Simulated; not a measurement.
# Pd2Si2Er, PBE: a self-consistent calculation at fixed positions

Program: an electronic-structure code (development build), plane waves with its own PAW datasets. The cell is a slab in vacuum. It was generated, and needn't be a real material.

## Input

Lengths are in Å, energies in eV and positions fractional. Keys for the starting density, mixing and convergence are left out.

```yaml
crystal:
  lattice:
    - [4.080911, 0.0, 0.0]
    - [2.193357, 5.238972, 0.0]
    - [0.0, 0.0, 12.350053]
  atoms:
    - { symbol: Pd, position: [0.711814, 0.623422, 0.100431] }
    - { symbol: Pd, position: [0.163071, 0.757589, 0.279464] }
    - { symbol: Si, position: [0.362887, 0.441571, 0.153147] }
    - { symbol: Si, position: [0.619788, 0.949713, 0.253217] }
    - { symbol: Er, position: [0.997897, 0.06875, 0.044083] }
kpoints:
  mp_grid: { grid: [5, 4, 1], shift: [0.0, 0.0, 0.0] }
magnetization:
  spin_polarized: false
scf:
  occupations: { method: fermi_dirac }
  lower_state_search: "off"
hamiltonian:
  pseudopotentials: { kind: paw }
  xc: pbe
basis:
  ecutwfc: 420
```

## Result

- Free energy: -27302.8644 eV per cell, -5460.5729 eV per atom (its zero depends on the PAW datasets)
- Energy extrapolated to zero smearing: -27302.5401 eV per cell
- Valence electrons: 66
- k-points at the start of the run: 11
- Spin: not polarised

Electrons near each atom are the smooth valence density's integral over a sphere (radii in Å: Pd 1.40, Si 1.40, Er 1.40). The spheres may overlap, only waves up to 11 Å⁻¹ are summed, and the values aren't ionic charges.

| Atom | Electrons |
|---|---|
| Pd 1 | 17.51 |
| Pd 2 | 17.56 |
| Si 3 | 3.70 |
| Si 4 | 3.59 |
| Er 5 | 19.93 |

Long-wave Fourier components of the smooth valence density, as the integral over the cell of the density times exp(-iG·r), in electrons:

| h k l | d, Å | Re | Im |
|---|---|---|---|
| 0 0 1 | 12.350 | 33.4 | -40.2 |
| 0 0 2 | 6.175 | 2.49 | -22.6 |
| 0 1 0 | 5.239 | 6.48 | 18.3 |
| 0 1 1 | 4.823 | 24.3 | -1.42 |
| 0 1 -1 | 4.823 | -13.3 | -2.56 |
| 0 0 3 | 4.117 | 12.7 | -12.8 |
| 0 1 2 | 3.995 | 7.92 | -13.1 |
| 0 1 -2 | 3.995 | 8.28 | -19.6 |
| 1 1 0 | 3.839 | 19.1 | -9.57 |
| 1 0 0 | 3.764 | 17.9 | 1.78 |
| 1 1 1 | 3.666 | 6.65 | -26.4 |
| 1 1 -1 | 3.666 | 7.41 | -5.32 |
| 1 0 1 | 3.601 | 7.74 | 4.48 |
| 1 0 -1 | 3.601 | 14.3 | 19.2 |

This state isn't known to be the ground state. Spin polarisation was switched off, and a magnetic state may lie much lower.
